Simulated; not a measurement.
# La2Al2O6, PBE: a self-consistent calculation at fixed positions

Program: an electronic-structure code (development build), plane waves with its own PAW datasets. The cell is strained, with displaced atoms. It was generated, and needn't be a real material.

## Input

Lengths are in Å, energies in eV and positions fractional. Keys for the starting density, mixing and convergence are left out.

```yaml
crystal:
  lattice:
    - [2.648023, 1.530516, 4.42155]
    - [-2.756233, 1.568257, 4.474485]
    - [-0.021421, -3.230453, 4.494581]
  atoms:
    - { symbol: La, position: [0.314206, 0.208961, 0.232267] }
    - { symbol: La, position: [0.754526, 0.746503, 0.729492] }
    - { symbol: Al, position: [0.990652, 0.010626, 0.971199] }
    - { symbol: Al, position: [0.552937, 0.515744, 0.456826] }
    - { symbol: O, position: [0.758682, 0.736385, 0.30606] }
    - { symbol: O, position: [0.241973, 0.74872, 0.723905] }
    - { symbol: O, position: [0.694314, 0.240254, 0.772565] }
    - { symbol: O, position: [0.202476, 0.225214, 0.783924] }
    - { symbol: O, position: [0.805408, 0.276113, 0.212592] }
    - { symbol: O, position: [0.297958, 0.748187, 0.186975] }
kpoints:
  mp_grid: { grid: [4, 4, 4], shift: [0.5, 0.5, 0.0] }
magnetization:
  spin_polarized: false
scf:
  occupations: { method: fermi_dirac }
  lower_state_search: "off"
hamiltonian:
  pseudopotentials: { kind: paw }
  xc: pbe
basis:
  ecutwfc: 420
```

## Result

- Free energy: -16995.0669 eV per cell, -1699.5067 eV per atom (its zero depends on the PAW datasets)
- Energy extrapolated to zero smearing: -16995.0669 eV per cell
- Valence electrons: 64
- k-points at the start of the run: 32
- Spin: not polarised

Electrons near each atom are the smooth valence density's integral over a sphere (radii in Å: La 1.40, Al 1.40, O 0.95). The spheres may overlap, only waves up to 11 Å⁻¹ are summed, and the values aren't ionic charges.

| Atom | Electrons |
|---|---|
| La 1 | 8.22 |
| La 2 | 8.21 |
| Al 3 | 4.07 |
| Al 4 | 4.05 |
| O 5 | 5.88 |
| O 6 | 5.74 |
| O 7 | 5.82 |
| O 8 | 5.80 |
| O 9 | 5.75 |
| O 10 | 5.72 |

Long-wave Fourier components of the smooth valence density, as the integral over the cell of the density times exp(-iG·r), in electrons:

| h k l | d, Å | Re | Im |
|---|---|---|---|
| 0 0 1 | 4.529 | 2.43 | 0.59 |
| 0 1 0 | 4.472 | 1.28 | 0.36 |
| 1 1 1 | 4.462 | 0.51 | 0.13 |
| 1 0 0 | 4.378 | -1.77 | 0.68 |
| 0 1 1 | 3.882 | 0.72 | -3.93 |
| 1 1 0 | 3.853 | 0.02 | -3.72 |
| 1 0 1 | 3.850 | 0.68 | -1.35 |
| 1 1 2 | 2.767 | -1.22 | -5.34 |
| 0 1 -1 | 2.761 | -0.52 | -5.14 |
| 1 2 1 | 2.742 | -0.59 | 3.23 |
| 1 0 -1 | 2.728 | -1.84 | -3.76 |
| 1 -1 0 | 2.701 | -1.58 | -1.55 |
| 2 1 1 | 2.688 | -0.93 | -4.84 |
| 1 0 2 | 2.356 | -3.58 | 0.34 |

This state isn't known to be the ground state.
